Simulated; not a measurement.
# Br6Cs2NaTb, a composed functional: a self-consistent calculation at fixed positions

Program: an electronic-structure code (development build), plane waves with its own PAW datasets. The cell is a known structure type with other elements put in, then strained and with its atoms displaced. It was generated, and needn't be a real material.

## Input

Lengths are in Å, energies in eV and positions fractional. Keys for the starting density, mixing and convergence are left out.

```yaml
crystal:
  lattice:
    - [-0.182412, 5.416614, 5.485866]
    - [5.373796, -0.101674, 5.405128]
    - [5.407606, 5.369685, -0.135483]
  atoms:
    - { symbol: Br, position: [0.739806, 0.215495, 0.246142] }
    - { symbol: Br, position: [0.254761, 0.751242, 0.253766] }
    - { symbol: Br, position: [0.223869, 0.758475, 0.731607] }
    - { symbol: Br, position: [0.748648, 0.252821, 0.744337] }
    - { symbol: Br, position: [0.234005, 0.25437, 0.746775] }
    - { symbol: Br, position: [0.765058, 0.760184, 0.242457] }
    - { symbol: Cs, position: [0.272383, 0.232815, 0.248561] }
    - { symbol: Cs, position: [0.775012, 0.770585, 0.738245] }
    - { symbol: Na, position: [0.49681, 0.475115, 0.526528] }
    - { symbol: Tb, position: [0.99666, 0.001208, 0.001781] }
kpoints:
  mp_grid: { grid: [3, 3, 3], shift: [0.5, 0.5, 0.5] }
magnetization:
  spin_polarized: false
scf:
  occupations: { method: cold, width: 0.012 }
hamiltonian:
  pseudopotentials: { kind: paw }
  xc: { exchange: r2scan, correlation: pbe }
basis:
  ecutwfc: 500
```

## Result

- Free energy: -39584.7341 eV per cell, -3958.4734 eV per atom (its zero depends on the PAW datasets)
- Energy extrapolated to zero smearing: -39584.7341 eV per cell
- Valence electrons: 88
- k-points at the start of the run: 14
- Spin: not polarised

Electrons near each atom are the smooth valence density's integral over a sphere (radii in Å: Br 1.40, Cs 1.40, Na 1.40, Tb 1.40). The spheres may overlap, only waves up to 11 Å⁻¹ are summed, and the values aren't ionic charges.

| Atom | Electrons |
|---|---|
| Br 1 | 6.26 |
| Br 2 | 6.19 |
| Br 3 | 6.20 |
| Br 4 | 6.22 |
| Br 5 | 6.21 |
| Br 6 | 6.22 |
| Cs 7 | 6.69 |
| Cs 8 | 6.70 |
| Na 9 | 8.39 |
| Tb 10 | 16.84 |

Long-wave Fourier components of the smooth valence density, as its integral over the cell times exp(-iG·r), in electrons:

| h k l | d, Å | Re | Im |
|---|---|---|---|
| 1 0 0 | 6.445 | 9.94 | 0.20 |
| 0 0 1 | 6.371 | 7.23 | 1.15 |
| 0 1 0 | 6.322 | 11.7 | -1.23 |
| 1 1 1 | 6.166 | 8.05 | 0.26 |
| 1 1 0 | 5.510 | 22.2 | 5.92 |
| 0 1 1 | 5.477 | 22.4 | -2.63 |
| 1 0 1 | 5.442 | 21.9 | 2.76 |
| 1 0 -1 | 3.963 | 21.3 | -0.16 |
| 1 -1 0 | 3.915 | 21.3 | -1.71 |
| 0 1 -1 | 3.893 | 20.7 | 2.85 |
| 2 1 1 | 3.851 | 20.5 | 1.58 |
| 1 2 1 | 3.810 | 21.4 | -2.56 |
| 1 1 2 | 3.808 | 21.4 | -4.38 |
| 1 -1 -1 | 3.361 | 5.77 | 0.24 |

This state isn't known to be the ground state.
